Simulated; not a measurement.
# O2Sb4La4Mn4, a composed functional: a self-consistent calculation at fixed positions

Program: an electronic-structure code (development build), plane waves with its own PAW datasets. The cell is a known structure type with other elements put in, at an estimated volume. It was generated, and needn't be a real material.

## Input

Lengths are in Å, energies in eV and positions fractional. Keys for the starting density, mixing and convergence are left out.

```yaml
crystal:
  lattice:
    - [4.603759, 0.0, 0.0]
    - [-2.301879, 3.986973, 0.0]
    - [0.0, 0.0, 19.587968]
  atoms:
    - { symbol: O, position: [0.3333, 0.6667, 0.75] }
    - { symbol: O, position: [0.6666, 0.3333, 0.25] }
    - { symbol: Sb, position: [0.3333, 0.6667, 0.3873] }
    - { symbol: Sb, position: [0.6666, 0.3333, 0.8873] }
    - { symbol: Sb, position: [0.3333, 0.6667, 0.1127] }
    - { symbol: Sb, position: [0.6667, 0.3334, 0.6127] }
    - { symbol: La, position: [0.0, 0.0, 0.25] }
    - { symbol: La, position: [0.0, 0.0, 0.75] }
    - { symbol: La, position: [0.0, 0.0, 0.0] }
    - { symbol: La, position: [0.0, 0.0, 0.5] }
    - { symbol: Mn, position: [0.3333, 0.6667, 0.6495] }
    - { symbol: Mn, position: [0.6666, 0.3333, 0.1495] }
    - { symbol: Mn, position: [0.3333, 0.6667, 0.8505] }
    - { symbol: Mn, position: [0.6667, 0.3334, 0.3505] }
kpoints:
  mp_grid: { grid: [5, 5, 1], shift: [0.0, 0.0, 0.5] }
magnetization:
  spin_polarized: false
scf:
  occupations: { method: fermi_dirac }
  lower_state_search: "off"
hamiltonian:
  pseudopotentials: { kind: paw }
  xc: { exchange: r2scan, correlation: pbe }
basis:
  ecutwfc: 500
```

## Result

- Free energy: -67805.9920 eV per cell, -4843.2851 eV per atom (its zero depends on the PAW datasets)
- Energy extrapolated to zero smearing: -67805.6458 eV per cell
- Valence electrons: 176
- k-points at the start of the run: 13
- Spin: not polarised

Electrons near each atom are the smooth valence density's integral over a sphere (radii in Å: O 0.95, Sb 1.40, La 1.40, Mn 1.40). The spheres may overlap, only waves up to 11 Å⁻¹ are summed, and the values aren't ionic charges.

| Atom | Electrons |
|---|---|
| O 1 | 5.68 |
| O 2 | 5.68 |
| Sb 3 | 13.15 |
| Sb 4 | 13.15 |
| Sb 5 | 13.15 |
| Sb 6 | 13.15 |
| La 7 | 8.09 |
| La 8 | 8.09 |
| La 9 | 8.04 |
| La 10 | 8.04 |
| Mn 11 | 14.42 |
| Mn 12 | 14.42 |
| Mn 13 | 14.42 |
| Mn 14 | 14.42 |

Long-wave Fourier components of the smooth valence density, as its integral over the cell times exp(-iG·r), in electrons:

| h k l | d, Å | Re | Im |
|---|---|---|---|
| 0 0 2 | 9.794 | -20.4 | 0.00 |
| 0 0 4 | 4.897 | -49.2 | 0.00 |
| 0 1 0 | 3.987 | -27.6 | 0.01 |
| 1 0 0 | 3.987 | -27.6 | -0.01 |
| 1 -1 0 | 3.987 | -27.6 | -0.02 |
| 0 1 1 | 3.907 | -17.9 | 0.00 |
| 0 1 -1 | 3.907 | 17.9 | -0.01 |
| 1 0 1 | 3.907 | 17.9 | 0.00 |
| 1 0 -1 | 3.907 | -17.9 | -0.01 |
| 1 -1 1 | 3.907 | -17.9 | -0.01 |
| 1 -1 -1 | 3.907 | 17.9 | 0.01 |
| 0 1 2 | 3.693 | 8.60 | 0.00 |
| 0 1 -2 | 3.693 | 8.60 | 0.00 |
| 1 0 2 | 3.693 | 8.60 | 0.00 |

This state isn't known to be the ground state.
